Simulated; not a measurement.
# TlNb, a composed functional: a self-consistent calculation at fixed positions

Program: an electronic-structure code (development build), plane waves with its own PAW datasets. The cell is a known structure type with other elements put in, then strained and with its atoms displaced. It was generated, and needn't be a real material.

## Input

Lengths are in Å, energies in eV and positions fractional. Keys for the starting density, mixing and convergence are left out.

```yaml
crystal:
  lattice:
    - [3.551751, -0.029194, -0.060396]
    - [-0.029194, 3.505887, -0.01115]
    - [-0.060396, -0.01115, 3.713766]
  atoms:
    - { symbol: Tl, position: [0.521728, 0.450799, 0.506837] }
    - { symbol: Nb, position: [0.024183, 0.084492, 0.020208] }
kpoints:
  mp_grid: { grid: [5, 5, 5], shift: [0.0, 0.0, 0.5] }
magnetization:
  spin_polarized: false
scf:
  occupations: { method: fermi_dirac }
  lower_state_search: "off"
hamiltonian:
  pseudopotentials: { kind: paw }
  xc: { exchange: r2scan, correlation: pbe }
basis:
  ecutwfc: 500
```

## Result

- Free energy: -16018.1013 eV per cell, -8009.0506 eV per atom (its zero depends on the PAW datasets)
- Energy extrapolated to zero smearing: -16018.0646 eV per cell
- Valence electrons: 26
- k-points at the start of the run: 63
- Spin: not polarised

Electrons near each atom are the smooth valence density's integral over a sphere (radii in Å: Tl 1.40, Nb 1.40). The spheres may overlap, only waves up to 11 Å⁻¹ are summed, and the values aren't ionic charges.

| Atom | Electrons |
|---|---|
| Tl 1 | 11.47 |
| Nb 2 | 11.08 |

Long-wave Fourier components of the smooth valence density, as its integral over the cell times exp(-iG·r), in electrons:

| h k l | d, Å | Re | Im |
|---|---|---|---|
| 0 0 1 | 3.712 | -0.22 | -0.69 |
| 1 0 0 | 3.550 | -0.20 | -0.10 |
| 0 1 0 | 3.506 | -0.94 | -6.48 |
| 1 0 -1 | 2.609 | 11.5 | -0.69 |
| 0 1 -1 | 2.557 | 10.4 | -0.20 |
| 0 1 1 | 2.540 | 9.71 | -1.83 |
| 1 0 1 | 2.524 | 10.6 | -2.47 |
| 1 -1 0 | 2.515 | 9.96 | -0.42 |
| 1 1 0 | 2.474 | 9.36 | -2.35 |
| 1 -1 -1 | 2.101 | -0.30 | 3.60 |
| 1 1 -1 | 2.086 | -0.62 | -2.99 |
| 1 -1 1 | 2.064 | 0.23 | 2.85 |
| 1 1 1 | 2.033 | -1.24 | -3.26 |
| 0 0 2 | 1.856 | 6.45 | -1.11 |

This state isn't known to be the ground state.
